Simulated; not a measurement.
# F6NaMnRb2, PBE: a self-consistent calculation at fixed positions

Program: an electronic-structure code (development build), plane waves with its own PAW datasets. The cell is a known structure type with other elements put in, then strained and with its atoms displaced. It was generated, and needn't be a real material.

## Input

Lengths are in Å, energies in eV and positions fractional. Keys for the starting density, mixing and convergence are left out.

```yaml
crystal:
  lattice:
    - [-0.011426, 4.433637, 4.482945]
    - [4.483853, 0.094959, 4.37656]
    - [4.540776, 4.384176, 0.038035]
  atoms:
    - { symbol: F, position: [0.783054, 0.216516, 0.23707] }
    - { symbol: F, position: [0.212082, 0.781689, 0.200059] }
    - { symbol: F, position: [0.224536, 0.784387, 0.778435] }
    - { symbol: F, position: [0.765129, 0.205651, 0.811786] }
    - { symbol: F, position: [0.208503, 0.215932, 0.787714] }
    - { symbol: F, position: [0.778561, 0.765232, 0.237627] }
    - { symbol: Na, position: [0.496704, 0.515119, 0.472455] }
    - { symbol: Mn, position: [0.022282, 0.998115, 0.993501] }
    - { symbol: Rb, position: [0.238951, 0.238316, 0.258921] }
    - { symbol: Rb, position: [0.754472, 0.752791, 0.74346] }
kpoints:
  mp_grid: { grid: [4, 4, 4], shift: [0.0, 0.0, 0.0] }
magnetization:
  spin_polarized: false
scf:
  occupations: { method: fermi_dirac }
  lower_state_search: "off"
hamiltonian:
  pseudopotentials: { kind: paw }
  xc: pbe
basis:
  ecutwfc: 420
```

## Result

- Free energy: -16778.2839 eV per cell, -1677.8284 eV per atom (its zero depends on the PAW datasets)
- Energy extrapolated to zero smearing: -16778.0977 eV per cell
- Valence electrons: 84
- k-points at the start of the run: 36
- Spin: not polarised

Electrons near each atom are the smooth valence density's integral over a sphere (radii in Å: F 0.96, Na 1.40, Mn 1.40, Rb 1.40). The spheres may overlap, only waves up to 11 Å⁻¹ are summed, and the values aren't ionic charges.

| Atom | Electrons |
|---|---|
| F 1 | 6.67 |
| F 2 | 6.77 |
| F 3 | 6.69 |
| F 4 | 6.69 |
| F 5 | 6.74 |
| F 6 | 6.67 |
| Na 7 | 8.20 |
| Mn 8 | 15.73 |
| Rb 9 | 7.44 |
| Rb 10 | 7.44 |

Long-wave Fourier components of the smooth valence density, as the integral over the cell of the density times exp(-iG·r), in electrons:

| h k l | d, Å | Re | Im |
|---|---|---|---|
| 1 0 0 | 5.179 | 13.0 | -1.52 |
| 1 1 1 | 5.162 | 12.9 | -1.61 |
| 0 0 1 | 5.099 | 12.7 | -1.27 |
| 0 1 0 | 5.013 | 13.4 | 1.12 |
| 0 1 1 | 4.517 | 21.0 | 1.38 |
| 1 1 0 | 4.409 | 21.1 | -2.81 |
| 1 0 1 | 4.359 | 21.8 | -1.71 |
| 1 0 -1 | 3.180 | 15.8 | -3.03 |
| 1 1 2 | 3.154 | 17.2 | 1.98 |
| 2 1 1 | 3.152 | 16.7 | -4.26 |
| 1 2 1 | 3.131 | 16.1 | 1.11 |
| 1 -1 0 | 3.120 | 16.3 | -1.20 |
| 0 1 -1 | 3.050 | 16.6 | -3.47 |
| 1 -1 -1 | 2.721 | 0.31 | -1.45 |

This state isn't known to be the ground state. Spin polarisation was switched off, and a magnetic state may lie much lower.
